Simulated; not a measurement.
# Fe2Se8Mo6, PBE: a self-consistent calculation at fixed positions

Program: an electronic-structure code (development build), plane waves with its own PAW datasets. The cell is a known structure type with other elements put in, then strained and with its atoms displaced. It was generated, and needn't be a real material.

## Input

Lengths are in Å, energies in eV and positions fractional. Keys for the starting density, mixing and convergence are left out.

```yaml
crystal:
  lattice:
    - [6.760364, -0.032375, 0.022473]
    - [-0.188231, 6.483016, 0.101402]
    - [-0.838871, -0.587209, 6.612627]
  atoms:
    - { symbol: Fe, position: [0.10354, 0.015923, 0.851042] }
    - { symbol: Fe, position: [0.923708, 0.994576, 0.143311] }
    - { symbol: Se, position: [0.1091, 0.725534, 0.362685] }
    - { symbol: Se, position: [0.872102, 0.264976, 0.639985] }
    - { symbol: Se, position: [0.228467, 0.188262, 0.167578] }
    - { symbol: Se, position: [0.789895, 0.801177, 0.81627] }
    - { symbol: Se, position: [0.372973, 0.113285, 0.715108] }
    - { symbol: Se, position: [0.610737, 0.841848, 0.285039] }
    - { symbol: Se, position: [0.731641, 0.372956, 0.14918] }
    - { symbol: Se, position: [0.26453, 0.635124, 0.840671] }
    - { symbol: Mo, position: [0.220983, 0.415212, 0.526625] }
    - { symbol: Mo, position: [0.784148, 0.593808, 0.455068] }
    - { symbol: Mo, position: [0.375731, 0.528579, 0.246829] }
    - { symbol: Mo, position: [0.608574, 0.451003, 0.77884] }
    - { symbol: Mo, position: [0.550932, 0.224057, 0.407589] }
    - { symbol: Mo, position: [0.466136, 0.768512, 0.612085] }
kpoints:
  mp_grid: { grid: [3, 3, 3], shift: [0.5, 0.5, 0.5] }
magnetization:
  spin_polarized: false
scf:
  occupations: { method: fermi_dirac }
  lower_state_search: "off"
hamiltonian:
  pseudopotentials: { kind: paw }
  xc: pbe
basis:
  ecutwfc: 420
```

## Result

- Free energy: -82450.8630 eV per cell, -5153.1789 eV per atom (its zero depends on the PAW datasets)
- Energy extrapolated to zero smearing: -82450.5963 eV per cell
- Valence electrons: 244
- k-points at the start of the run: 14
- Spin: not polarised

Electrons near each atom are the smooth valence density's integral over a sphere (radii in Å: Fe 1.40, Se 1.40, Mo 1.40). The spheres may overlap, only waves up to 11 Å⁻¹ are summed, and the values aren't ionic charges.

| Atom | Electrons |
|---|---|
| Fe 1 | 15.83 |
| Fe 2 | 15.56 |
| Se 3 | 15.39 |
| Se 4 | 15.32 |
| Se 5 | 15.42 |
| Se 6 | 15.33 |
| Se 7 | 15.47 |
| Se 8 | 15.50 |
| Se 9 | 15.32 |
| Se 10 | 15.34 |
| Mo 11 | 13.08 |
| Mo 12 | 13.12 |
| Mo 13 | 13.16 |
| Mo 14 | 12.94 |
| Mo 15 | 13.03 |
| Mo 16 | 13.18 |

Long-wave Fourier components of the smooth valence density, as its integral over the cell times exp(-iG·r), in electrons:

| h k l | d, Å | Re | Im |
|---|---|---|---|
| 1 0 0 | 6.704 | -9.49 | -2.03 |
| 0 0 1 | 6.624 | -18.4 | 1.34 |
| 0 1 0 | 6.465 | -5.67 | 1.60 |
| 1 0 -1 | 5.035 | 9.81 | -0.79 |
| 0 1 -1 | 4.806 | 24.9 | -7.13 |
| 1 -1 0 | 4.756 | 24.5 | -4.46 |
| 1 1 0 | 4.558 | 16.7 | -3.36 |
| 0 1 1 | 4.466 | 19.6 | 1.80 |
| 1 0 1 | 4.444 | 24.7 | -2.68 |
| 1 1 -1 | 4.019 | 4.49 | -5.79 |
| 1 -1 -1 | 3.928 | 24.2 | -0.31 |
| 1 -1 1 | 3.802 | 31.6 | -6.70 |
| 1 1 1 | 3.537 | 38.6 | -2.37 |
| 2 0 0 | 3.352 | -29.5 | -0.34 |

This state isn't known to be the ground state.
